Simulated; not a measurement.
# O4Al2K2, PBE: a self-consistent calculation at fixed positions

Program: an electronic-structure code (development build), plane waves with its own PAW datasets. The cell is a known structure type with other elements put in, then strained and with its atoms displaced. It was generated, and needn't be a real material.

## Input

Lengths are in Å, energies in eV and positions fractional. Keys for the starting density, mixing and convergence are left out.

```yaml
crystal:
  lattice:
    - [0.059078, 3.798807, 3.807607]
    - [3.856574, 0.019775, 3.84691]
    - [3.854893, 3.836429, 0.021456]
  atoms:
    - { symbol: O, position: [0.103963, 0.14131, 0.125757] }
    - { symbol: O, position: [0.606638, 0.136929, 0.124567] }
    - { symbol: O, position: [0.127244, 0.088222, 0.630411] }
    - { symbol: O, position: [0.071146, 0.603593, 0.151121] }
    - { symbol: Al, position: [0.93963, 0.043053, 0.009847] }
    - { symbol: Al, position: [0.237074, 0.252251, 0.273415] }
    - { symbol: K, position: [0.507816, 0.476439, 0.513644] }
    - { symbol: K, position: [0.724022, 0.752483, 0.785852] }
kpoints:
  mp_grid: { grid: [4, 4, 4], shift: [0.0, 0.5, 0.5] }
magnetization:
  spin_polarized: false
scf:
  occupations: { method: fermi_dirac }
  lower_state_search: "off"
hamiltonian:
  pseudopotentials: { kind: paw }
  xc: pbe
basis:
  ecutwfc: 420
```

## Result

- Free energy: -6427.0249 eV per cell, -803.3781 eV per atom (its zero depends on the PAW datasets)
- Energy extrapolated to zero smearing: -6427.0249 eV per cell
- Valence electrons: 48
- k-points at the start of the run: 32
- Spin: not polarised

Electrons near each atom are the smooth valence density's integral over a sphere (radii in Å: O 0.95, Al 1.40, K 1.40). The spheres may overlap, only waves up to 11 Å⁻¹ are summed, and the values aren't ionic charges.

| Atom | Electrons |
|---|---|
| O 1 | 5.86 |
| O 2 | 6.07 |
| O 3 | 5.93 |
| O 4 | 5.86 |
| Al 5 | 5.94 |
| Al 6 | 6.62 |
| K 7 | 7.84 |
| K 8 | 7.84 |

Long-wave Fourier components of the smooth valence density, as the integral over the cell of the density times exp(-iG·r), in electrons:

| h k l | d, Å | Re | Im |
|---|---|---|---|
| 1 1 1 | 4.446 | -0.15 | 4.21 |
| 0 1 0 | 4.415 | 2.14 | -4.00 |
| 0 0 1 | 4.413 | 3.25 | -2.65 |
| 1 0 0 | 4.355 | 2.58 | -0.30 |
| 0 1 1 | 3.825 | -1.70 | 1.64 |
| 1 1 0 | 3.816 | -1.30 | -0.70 |
| 1 0 1 | 3.807 | 1.13 | -0.07 |
| 1 2 1 | 2.724 | 9.80 | 0.23 |
| 1 1 2 | 2.719 | 9.52 | -1.74 |
| 0 1 -1 | 2.702 | 9.74 | -1.22 |
| 2 1 1 | 2.689 | 8.63 | 2.27 |
| 1 0 -1 | 2.680 | 8.46 | 4.16 |
| 1 -1 0 | 2.679 | 9.13 | -1.57 |
| 1 2 2 | 2.324 | -9.06 | 6.53 |

This state isn't known to be the ground state.
